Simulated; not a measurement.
# Lu4N4Cr2O4H2, a composed functional: a self-consistent calculation at fixed positions

Program: an electronic-structure code (development build), plane waves with its own PAW datasets. The cell is a stack of two films. It was generated, and needn't be a real material.

## Input

Lengths are in Å, energies in eV and positions fractional. Keys for the starting density, mixing and convergence are left out.

```yaml
crystal:
  lattice:
    - [3.143428, 0.035624, 0.008754]
    - [0.054204, 5.061799, 0.076354]
    - [0.032295, 0.185131, 12.053659]
  atoms:
    - { symbol: Lu, position: [0.266865, 0.443293, 0.07718] }
    - { symbol: Lu, position: [0.757109, 0.950527, 0.232554] }
    - { symbol: Lu, position: [0.232976, 0.449225, 0.379356] }
    - { symbol: Lu, position: [0.738334, 0.948442, 0.534819] }
    - { symbol: "N", position: [0.243461, 0.966238, 0.078643] }
    - { symbol: "N", position: [0.748995, 0.45538, 0.229187] }
    - { symbol: "N", position: [0.236228, 0.943516, 0.37783] }
    - { symbol: "N", position: [0.735937, 0.455015, 0.532077] }
    - { symbol: Cr, position: [0.394901, 0.800094, 0.83734], spin: 3.0 }
    - { symbol: Cr, position: [0.887621, 0.299772, 0.656901], spin: 3.0 }
    - { symbol: O, position: [0.406468, 0.134771, 0.930734] }
    - { symbol: O, position: [0.881853, 0.64537, 0.921383] }
    - { symbol: O, position: [0.410224, 0.435477, 0.756591] }
    - { symbol: O, position: [0.883839, 0.943086, 0.746938] }
    - { symbol: H, position: [0.398873, 0.288708, 0.82682] }
    - { symbol: H, position: [0.906603, 0.76726, 0.674059] }
kpoints:
  mp_grid: { grid: [6, 4, 2], shift: [0.0, 0.5, 0.0] }
magnetization:
  spin_polarized: true
scf:
  occupations: { method: fermi_dirac }
hamiltonian:
  pseudopotentials: { kind: paw }
  xc:
    exchange: { pbe: { weight: 1.0, kappa: 0.797, mu: 0.1463 } }
    correlation: lda
total_charge: -2
basis:
  ecutwfc: 420
```

## Result

- Free energy: -69441.0032 eV per cell, -4340.0627 eV per atom (its zero depends on the PAW datasets)
- Energy extrapolated to zero smearing: -69440.9203 eV per cell
- Valence electrons: 176
- k-points at the start of the run: 24
- Spin: collinear
- Total spin moment of the cell: about 3.2 μB

Electrons near each atom are the smooth valence density's integral over a sphere (radii in Å: Lu 1.40, N 1.02, Cr 1.40, O 0.95, H 0.66). The spheres may overlap, only waves up to 11 Å⁻¹ are summed, and the values aren't ionic charges. The spin moments are the program's own, from other spheres that don't overlap.

| Atom | Electrons | Spin moment, μB |
|---|---|---|
| Lu 1 | 22.99 | 0.00 |
| Lu 2 | 23.16 | -0.02 |
| Lu 3 | 23.12 | 0.01 |
| Lu 4 | 23.33 | -0.01 |
| N 5 | 4.66 | -0.34 |
| N 6 | 4.88 | 0.00 |
| N 7 | 4.87 | -0.01 |
| N 8 | 4.99 | -0.01 |
| Cr 9 | 13.80 | 2.31 |
| Cr 10 | 14.28 | 0.86 |
| O 11 | 5.60 | -0.15 |
| O 12 | 5.68 | 0.03 |
| O 13 | 5.81 | -0.03 |
| O 14 | 5.77 | -0.02 |
| H 15 | 0.83 | 0.00 |
| H 16 | 0.71 | -0.01 |

Long-wave Fourier components of the smooth valence density, as its integral over the cell times exp(-iG·r), in electrons:

| h k l | d, Å | Re | Im |
|---|---|---|---|
| 0 0 1 | 12.049 | -10.3 | -14.8 |
| 0 0 2 | 6.025 | -1.04 | -3.85 |
| 0 1 0 | 5.059 | 0.73 | -0.87 |
| 0 1 1 | 4.716 | -14.6 | 10.1 |
| 0 1 -1 | 4.615 | -9.22 | -1.26 |
| 0 0 3 | 4.016 | -7.46 | -2.04 |
| 0 1 2 | 3.933 | -24.6 | -11.7 |
| 0 1 -2 | 3.818 | 4.84 | 2.63 |
| 0 1 3 | 3.193 | -44.4 | 18.5 |
| 1 0 0 | 3.143 | -1.25 | 1.90 |
| 0 1 -3 | 3.100 | -14.0 | -69.1 |
| 1 0 1 | 3.045 | -19.4 | -30.1 |
| 1 0 -1 | 3.037 | -1.38 | -25.1 |
| 0 0 4 | 3.012 | -2.50 | -16.4 |

This state isn't known to be the ground state.
